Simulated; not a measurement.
# AgY, PBE with spin-orbit coupling: a self-consistent calculation at fixed positions

Program: an electronic-structure code (development build), plane waves with its own PAW datasets. The cell is a known structure type with other elements put in, at an estimated volume. It was generated, and needn't be a real material.

## Input

Lengths are in Å, energies in eV and positions fractional. Keys for the starting density, mixing and convergence are left out.

```yaml
crystal:
  lattice:
    - [3.702571, 0.0, 0.0]
    - [0.0, 3.702571, 0.0]
    - [0.0, 0.0, 3.773869]
  atoms:
    - { symbol: Ag, position: [0.0, 0.0, 0.0] }
    - { symbol: "Y", position: [0.5, 0.5, 0.5] }
kpoints:
  mp_grid: { grid: [5, 5, 5], shift: [0.0, 0.0, 0.0] }
magnetization:
  noncollinear: true
  spin_orbit: true
scf:
  occupations: { method: fermi_dirac, width: 0.0398 }
hamiltonian:
  pseudopotentials: { kind: paw_fr }
  xc: pbe
basis:
  ecutwfc: 420
```

## Result

- Free energy: -11442.9971 eV per cell, -5721.4986 eV per atom (its zero depends on the PAW datasets)
- Energy extrapolated to zero smearing: -11442.9934 eV per cell
- Valence electrons: 30
- k-points at the start of the run: 18
- Spin: spinor wavefunctions, with every site's spin moment under 0.01 μB

Electrons near each atom are the smooth valence density's integral over a sphere (radii in Å: Ag 1.40, Y 1.40). The spheres may overlap, only waves up to 11 Å⁻¹ are summed, and the values aren't ionic charges.

| Atom | Electrons |
|---|---|
| Ag 1 | 18.05 |
| Y 2 | 8.73 |

Long-wave Fourier components of the smooth valence density, as the integral over the cell of the density times exp(-iG·r), in electrons:

| h k l | d, Å | Re | Im |
|---|---|---|---|
| 0 0 1 | 3.774 | 8.05 | 0.00 |
| 0 1 0 | 3.703 | 8.02 | 0.00 |
| 1 0 0 | 3.703 | 8.02 | 0.00 |
| 0 1 1 | 2.643 | 15.8 | 0.00 |
| 0 1 -1 | 2.643 | 15.8 | 0.00 |
| 1 0 1 | 2.643 | 15.8 | 0.00 |
| 1 0 -1 | 2.643 | 15.8 | 0.00 |
| 1 1 0 | 2.618 | 15.6 | 0.00 |
| 1 -1 0 | 2.618 | 15.6 | 0.00 |
| 1 1 1 | 2.151 | 5.73 | 0.00 |
| 1 1 -1 | 2.151 | 5.73 | 0.00 |
| 1 -1 1 | 2.151 | 5.73 | 0.00 |
| 1 -1 -1 | 2.151 | 5.73 | 0.00 |
| 0 0 2 | 1.887 | 10.1 | 0.00 |

This state isn't known to be the ground state.
